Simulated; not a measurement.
# Pb4Re4, PBE: a self-consistent calculation at fixed positions

Program: an electronic-structure code (development build), plane waves with its own PAW datasets. The cell is a known structure type with other elements put in, at an estimated volume. It was generated, and needn't be a real material.

## Input

Lengths are in Å, energies in eV and positions fractional. Keys for the starting density, mixing and convergence are left out.

```yaml
crystal:
  lattice:
    - [6.1262197, 0.0, 0.0]
    - [0.0, 5.70759035, 0.0]
    - [0.0, 0.0, 4.94081214]
  atoms:
    - { symbol: Pb, position: [0.2297, 0.9884, 0.25] }
    - { symbol: Pb, position: [0.7703, 0.0116, 0.75] }
    - { symbol: Pb, position: [0.2297, 0.5116, 0.75] }
    - { symbol: Pb, position: [0.7703, 0.4884, 0.25] }
    - { symbol: Re, position: [0.8653, 0.0917, 0.25], spin: 2, spin_axis: [0.74973, -0.2247, -0.62243] }
    - { symbol: Re, position: [0.1347, 0.9083, 0.75], spin: 2, spin_axis: [-0.07039, 0.88028, -0.46921] }
    - { symbol: Re, position: [0.8653, 0.4083, 0.75], spin: 2, spin_axis: [0.3113, -0.69368, -0.64954] }
    - { symbol: Re, position: [0.1347, 0.5917, 0.25], spin: 2, spin_axis: [-0.44005, 0.43896, 0.78337] }
kpoints:
  mp_grid: { grid: [3, 3, 4], shift: [0.0, 0.5, 0.5] }
magnetization:
  noncollinear: true
  spin_orbit: false
scf:
  occupations: { method: fermi_dirac }
hamiltonian:
  pseudopotentials: { kind: paw }
  xc: pbe
basis:
  ecutwfc: 420
```

## Result

- Free energy: -91073.1078 eV per cell, -11384.1385 eV per atom (its zero depends on the PAW datasets)
- Energy extrapolated to zero smearing: -91072.9596 eV per cell
- Valence electrons: 116
- k-points at the start of the run: 18
- Spin: spinor wavefunctions, with every site's spin moment under 0.01 μB

Electrons near each atom are the smooth valence density's integral over a sphere (radii in Å: Pb 1.40, Re 1.40). The spheres may overlap, only waves up to 11 Å⁻¹ are summed, and the values aren't ionic charges.

| Atom | Electrons |
|---|---|
| Pb 1 | 12.86 |
| Pb 2 | 12.86 |
| Pb 3 | 12.86 |
| Pb 4 | 12.86 |
| Re 5 | 14.17 |
| Re 6 | 14.17 |
| Re 7 | 14.17 |
| Re 8 | 14.17 |

Long-wave Fourier components of the smooth valence density, as its integral over the cell times exp(-iG·r), in electrons:

| h k l | d, Å | Re | Im |
|---|---|---|---|
| 1 0 0 | 6.126 | 40.1 | 0.00 |
| 1 1 0 | 4.176 | 20.6 | 0.00 |
| 1 -1 0 | 4.176 | -20.6 | 0.00 |
| 1 1 1 | 3.189 | -9.41 | 0.00 |
| 1 1 -1 | 3.189 | 9.41 | 0.00 |
| 1 -1 1 | 3.189 | -9.41 | 0.00 |
| 1 -1 -1 | 3.189 | 9.41 | 0.00 |
| 2 0 0 | 3.063 | -33.4 | 0.00 |
| 0 2 0 | 2.854 | 40.5 | 0.00 |
| 2 1 0 | 2.699 | 16.3 | 0.00 |
| 2 -1 0 | 2.699 | -16.3 | 0.00 |
| 1 2 0 | 2.587 | 10.6 | 0.00 |
| 1 -2 0 | 2.587 | 10.6 | 0.00 |
| 0 2 1 | 2.471 | -20.4 | 0.00 |

This state isn't known to be the ground state.
